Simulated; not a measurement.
# LiK2F6Ru, ωPBEh: a self-consistent calculation at fixed positions

Program: an electronic-structure code (development build), plane waves with its own PAW datasets. The cell is a crystal's, with a point defect. It was generated, and needn't be a real material.

## Input

Lengths are in Å, energies in eV and positions fractional. Keys for the starting density, mixing and convergence are left out.

```yaml
crystal:
  lattice:
    - [-0.013249, 4.164734, 4.196366]
    - [4.195179, 0.006329, 4.176788]
    - [4.20983, 4.159807, -0.008321]
  atoms:
    - { symbol: Li, position: [0.259081, 0.22358, 0.24861] }
    - { symbol: K, position: [0.812677, 0.725272, 0.751829] }
    - { symbol: F, position: [0.734033, 0.226145, 0.288256] }
    - { symbol: F, position: [0.248889, 0.731553, 0.245175] }
    - { symbol: F, position: [0.234588, 0.749792, 0.757094] }
    - { symbol: F, position: [0.768766, 0.220761, 0.784635] }
    - { symbol: F, position: [0.246735, 0.226016, 0.762306] }
    - { symbol: F, position: [0.816935, 0.749624, 0.203513] }
    - { symbol: Ru, position: [0.982237, 0.029034, 0.994673] }
    - { symbol: K, position: [0.485946, 0.497346, 0.52399] }
kpoints:
  mp_grid: { grid: [2, 2, 2], shift: [0, 0, 0] }
magnetization:
  spin_polarized: false
scf:
  occupations: { method: fermi_dirac }
hamiltonian:
  pseudopotentials: { kind: paw }
  xc: wpbeh
basis:
  ecutwfc: 420
```

## Result

The hybrid ran on the mesh above. Its free energy and density were then corrected to a 4×4×4 mesh, by adding the change that a PBE run showed between the two meshes.

- Free energy: -14015.9494 eV per cell, -1401.5949 eV per atom (its zero depends on the PAW datasets)
- Valence electrons: 79
- k-points at the start of the run: 8
- Spin: not polarised

Electrons near each atom are the smooth valence density's integral over a sphere (radii in Å: Li 1.40, K 1.40, F 0.96, Ru 1.40). The spheres may overlap, only waves up to 11 Å⁻¹ are summed, and the values aren't ionic charges.

| Atom | Electrons |
|---|---|
| Li 1 | 2.06 |
| K 2 | 7.83 |
| F 3 | 6.75 |
| F 4 | 6.74 |
| F 5 | 6.76 |
| F 6 | 6.87 |
| F 7 | 6.79 |
| F 8 | 6.79 |
| Ru 9 | 15.76 |
| K 10 | 8.44 |

Long-wave Fourier components of the smooth valence density, as its integral over the cell times exp(-iG·r), in electrons:

| h k l | d, Å | Re | Im |
|---|---|---|---|
| 1 0 0 | 4.848 | 11.7 | 4.36 |
| 0 0 1 | 4.841 | 8.54 | 6.45 |
| 1 1 1 | 4.828 | 6.84 | -4.87 |
| 0 1 0 | 4.818 | 7.07 | 2.64 |
| 0 1 1 | 4.209 | 22.1 | -0.05 |
| 1 1 0 | 4.191 | 23.2 | 5.99 |
| 1 0 1 | 4.159 | 23.2 | 4.01 |
| 1 0 -1 | 2.980 | 11.4 | 0.80 |
| 1 2 1 | 2.960 | 9.89 | -2.43 |
| 1 1 2 | 2.959 | 10.4 | 1.04 |
| 1 -1 0 | 2.958 | 8.72 | -0.88 |
| 2 1 1 | 2.956 | 10.2 | 2.22 |
| 0 1 -1 | 2.948 | 10.2 | -0.04 |
| 1 -1 -1 | 2.539 | 4.71 | -2.04 |

This state isn't known to be the ground state.
